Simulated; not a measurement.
# Cr8Sb8, BLYP: a self-consistent calculation at fixed positions

Program: an electronic-structure code (development build), plane waves with its own PAW datasets. The cell is a known structure type with other elements put in, at an estimated volume. It was generated, and needn't be a real material.

## Input

Lengths are in Å, energies in eV and positions fractional. Keys for the starting density, mixing and convergence are left out.

```yaml
crystal:
  lattice:
    - [6.629855, 6.117325, 0.0]
    - [6.629855, -6.117325, 0.0]
    - [0.0, 0.0, 3.714509]
  atoms:
    - { symbol: Cr, position: [0.1, 0.09, 0.25], spin: 3.0 }
    - { symbol: Cr, position: [0.6, 0.59, 0.25], spin: 3.0 }
    - { symbol: Cr, position: [0.4, 0.41, 0.75], spin: 3.0 }
    - { symbol: Cr, position: [0.9, 0.91, 0.75], spin: 3.0 }
    - { symbol: Cr, position: [0.09, 0.6, 0.75], spin: 3.0 }
    - { symbol: Cr, position: [0.59, 0.1, 0.75], spin: 3.0 }
    - { symbol: Cr, position: [0.41, 0.9, 0.25], spin: 3.0 }
    - { symbol: Cr, position: [0.91, 0.4, 0.25], spin: 3.0 }
    - { symbol: Sb, position: [0.39, 0.19, 0.25] }
    - { symbol: Sb, position: [0.89, 0.69, 0.25] }
    - { symbol: Sb, position: [0.11, 0.31, 0.75] }
    - { symbol: Sb, position: [0.61, 0.81, 0.75] }
    - { symbol: Sb, position: [0.19, 0.89, 0.75] }
    - { symbol: Sb, position: [0.69, 0.39, 0.75] }
    - { symbol: Sb, position: [0.31, 0.61, 0.25] }
    - { symbol: Sb, position: [0.81, 0.11, 0.25] }
kpoints:
  mp_grid: { grid: [2, 2, 5], shift: [0.0, 0.0, 0.5] }
magnetization:
  spin_polarized: true
scf:
  occupations: { method: fermi_dirac }
hamiltonian:
  pseudopotentials: { kind: paw }
  xc: blyp
basis:
  ecutwfc: 420
```

## Result

- Free energy: -79082.1400 eV per cell, -4942.6338 eV per atom (its zero depends on the PAW datasets)
- Energy extrapolated to zero smearing: -79081.9607 eV per cell
- Valence electrons: 232
- k-points at the start of the run: 9
- Spin: collinear

Electrons near each atom are the smooth valence density's integral over a sphere (radii in Å: Cr 1.40, Sb 1.40). The spheres may overlap, only waves up to 11 Å⁻¹ are summed, and the values aren't ionic charges. The spin moments are the program's own, from other spheres that don't overlap.

| Atom | Electrons | Spin moment, μB |
|---|---|---|
| Cr 1 | 13.40 | 2.42 |
| Cr 2 | 13.40 | 2.42 |
| Cr 3 | 13.40 | 2.42 |
| Cr 4 | 13.40 | 2.42 |
| Cr 5 | 13.40 | 2.42 |
| Cr 6 | 13.40 | 2.42 |
| Cr 7 | 13.40 | 2.42 |
| Cr 8 | 13.40 | 2.42 |
| Sb 9 | 13.39 | -0.10 |
| Sb 10 | 13.39 | -0.10 |
| Sb 11 | 13.39 | -0.10 |
| Sb 12 | 13.39 | -0.10 |
| Sb 13 | 13.39 | -0.10 |
| Sb 14 | 13.39 | -0.10 |
| Sb 15 | 13.39 | -0.10 |
| Sb 16 | 13.39 | -0.10 |

Long-wave Fourier components of the smooth valence density, as the integral over the cell of the density times exp(-iG·r), in electrons:

| h k l | d, Å | Re | Im |
|---|---|---|---|
| 2 0 0 | 4.496 | 8.95 | 0.00 |
| 0 2 0 | 4.496 | 8.95 | 0.00 |
| 2 2 0 | 3.315 | -17.3 | 0.00 |
| 1 1 1 | 3.241 | -37.2 | 0.00 |
| 1 1 -1 | 3.241 | 37.2 | 0.00 |
| 2 -2 0 | 3.059 | 17.0 | 0.00 |
| 3 1 0 | 2.914 | -59.0 | 0.00 |
| 1 3 0 | 2.914 | 59.0 | 0.00 |
| 0 2 1 | 2.864 | -55.4 | 0.00 |
| 0 2 -1 | 2.864 | 55.4 | 0.00 |
| 2 0 1 | 2.864 | 55.4 | 0.00 |
| 2 0 -1 | 2.864 | -55.4 | 0.00 |
| 1 -3 0 | 2.777 | -10.6 | 0.00 |
| 3 -1 0 | 2.777 | 10.6 | 0.00 |

A later search on this cell and these settings reached a state 15 meV per atom lower, so the state above isn't the ground state.
